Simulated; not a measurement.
# F11Hf2VNa, LDA: a self-consistent calculation at fixed positions

Program: an electronic-structure code (development build), plane waves with its own PAW datasets. The cell is disordered. It was generated, and needn't be a real material.

## Input

Lengths are in Å, energies in eV and positions fractional. Keys for the starting density, mixing and convergence are left out.

```yaml
crystal:
  lattice:
    - [6.863206, 0.920555, -0.536822]
    - [-0.32741, 5.819156, -0.083026]
    - [-0.611122, 0.301918, 5.578337]
  atoms:
    - { symbol: F, position: [0.943854, 0.106822, 0.348047] }
    - { symbol: F, position: [0.476413, 0.470339, 0.88781] }
    - { symbol: Hf, position: [0.657665, 0.936769, 0.032394] }
    - { symbol: Hf, position: [0.979677, 0.731943, 0.656518] }
    - { symbol: V, position: [0.661957, 0.418836, 0.321761] }
    - { symbol: F, position: [0.599949, 0.666501, 0.658009] }
    - { symbol: F, position: [0.797934, 0.391698, 0.907569] }
    - { symbol: F, position: [0.372338, 0.788211, 0.315243] }
    - { symbol: F, position: [0.937631, 0.275146, 0.671109] }
    - { symbol: F, position: [0.996667, 0.610752, 0.131738] }
    - { symbol: F, position: [0.309111, 0.277772, 0.003509] }
    - { symbol: F, position: [0.110343, 0.089939, 0.905606] }
    - { symbol: Na, position: [0.308932, 0.17312, 0.537439] }
    - { symbol: F, position: [0.365402, 0.754495, 0.747764] }
    - { symbol: F, position: [0.031851, 0.293017, 0.121206] }
kpoints:
  mp_grid: { grid: [3, 3, 3], shift: [0.5, 0.5, 0.0] }
magnetization:
  spin_polarized: false
scf:
  occupations: { method: fermi_dirac, width: 0.0101 }
  lower_state_search: "off"
hamiltonian:
  pseudopotentials: { kind: paw }
  xc: lda
basis:
  ecutwfc: 420
```

## Result

- Free energy: -43986.7289 eV per cell, -2932.4486 eV per atom (its zero depends on the PAW datasets)
- Energy extrapolated to zero smearing: -43986.7243 eV per cell
- Valence electrons: 151
- k-points at the start of the run: 14
- Spin: not polarised

Electrons near each atom are the smooth valence density's integral over a sphere (radii in Å: F 0.96, Hf 1.40, V 1.40, Na 1.40). The spheres may overlap, only waves up to 11 Å⁻¹ are summed, and the values aren't ionic charges.

| Atom | Electrons |
|---|---|
| F 1 | 6.56 |
| F 2 | 6.53 |
| Hf 3 | 23.29 |
| Hf 4 | 23.25 |
| V 5 | 11.36 |
| F 6 | 6.57 |
| F 7 | 6.55 |
| F 8 | 6.53 |
| F 9 | 6.57 |
| F 10 | 6.52 |
| F 11 | 6.50 |
| F 12 | 6.53 |
| Na 13 | 8.15 |
| F 14 | 6.59 |
| F 15 | 6.53 |

Long-wave Fourier components of the smooth valence density, as its integral over the cell times exp(-iG·r), in electrons:

| h k l | d, Å | Re | Im |
|---|---|---|---|
| 1 0 0 | 6.809 | 10.6 | 17.3 |
| 0 1 0 | 5.801 | 0.96 | 9.51 |
| 0 0 1 | 5.521 | 15.5 | 14.2 |
| 1 0 -1 | 4.728 | -18.8 | -0.23 |
| 1 1 0 | 4.620 | -9.15 | -6.17 |
| 1 -1 0 | 4.237 | 5.52 | 0.67 |
| 0 1 1 | 4.126 | -8.34 | -14.5 |
| 1 0 1 | 3.952 | -5.33 | 19.6 |
| 0 1 -1 | 3.883 | 25.3 | -4.96 |
| 1 1 -1 | 3.681 | -11.7 | 7.00 |
| 1 -1 -1 | 3.649 | -14.6 | 18.0 |
| 1 1 1 | 3.419 | -21.1 | 5.50 |
| 2 0 0 | 3.405 | 18.8 | -0.43 |
| 2 0 -1 | 3.166 | 1.76 | -34.2 |

This state isn't known to be the ground state.
